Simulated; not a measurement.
# HfPd3, r2SCAN0: a self-consistent calculation at fixed positions

Program: an electronic-structure code (development build), plane waves with its own PAW datasets. The cell is a known structure type with other elements put in, at an estimated volume. It was generated, and needn't be a real material.

## Input

Lengths are in Å, energies in eV and positions fractional. Keys for the starting density, mixing and convergence are left out.

```yaml
crystal:
  lattice:
    - [3.949753, 0.0, 0.0]
    - [0.0, 3.949753, 0.0]
    - [0.0, 0.0, 3.949753]
  atoms:
    - { symbol: Hf, position: [0.0, 0.0, 0.0] }
    - { symbol: Pd, position: [0.0, 0.5, 0.5] }
    - { symbol: Pd, position: [0.5, 0.0, 0.5] }
    - { symbol: Pd, position: [0.5, 0.5, 0.0] }
kpoints:
  mp_grid: { grid: [3, 3, 3], shift: [0, 0, 0] }
magnetization:
  spin_polarized: false
scf:
  occupations: { method: gaussian, width: 0.1467 }
hamiltonian:
  pseudopotentials: { kind: paw }
  xc: r2scan0
basis:
  ecutwfc: 500
```

## Result

The hybrid ran on the mesh above. Its free energy and density were then corrected to a 5×5×5 mesh, by adding the change that an r2SCAN run showed between the two meshes.

- Free energy: -36686.2212 eV per cell, -9171.5553 eV per atom (its zero depends on the PAW datasets)
- Valence electrons: 80
- k-points at the start of the run: 4
- Spin: not polarised

Electrons near each atom are the smooth valence density's integral over a sphere (radii in Å: Hf 1.40, Pd 1.40). The spheres may overlap, only waves up to 11 Å⁻¹ are summed, and the values aren't ionic charges.

| Atom | Electrons |
|---|---|
| Hf 1 | 23.92 |
| Pd 2 | 17.59 |
| Pd 3 | 17.59 |
| Pd 4 | 17.59 |

Long-wave Fourier components of the smooth valence density, as the integral over the cell of the density times exp(-iG·r), in electrons:

| h k l | d, Å | Re | Im |
|---|---|---|---|
| 0 0 1 | 3.950 | 6.13 | 0.00 |
| 0 1 0 | 3.950 | 6.13 | 0.00 |
| 1 0 0 | 3.950 | 6.13 | 0.00 |
| 0 1 1 | 2.793 | 5.46 | 0.00 |
| 0 1 -1 | 2.793 | 5.46 | 0.00 |
| 1 0 1 | 2.793 | 5.46 | 0.00 |
| 1 0 -1 | 2.793 | 5.46 | 0.00 |
| 1 1 0 | 2.793 | 5.46 | 0.00 |
| 1 -1 0 | 2.793 | 5.46 | 0.00 |
| 1 1 1 | 2.280 | 40.4 | 0.00 |
| 1 1 -1 | 2.280 | 40.4 | 0.00 |
| 1 -1 1 | 2.280 | 40.4 | 0.00 |
| 1 -1 -1 | 2.280 | 40.4 | 0.00 |
| 0 0 2 | 1.975 | 33.7 | 0.00 |

This state isn't known to be the ground state.
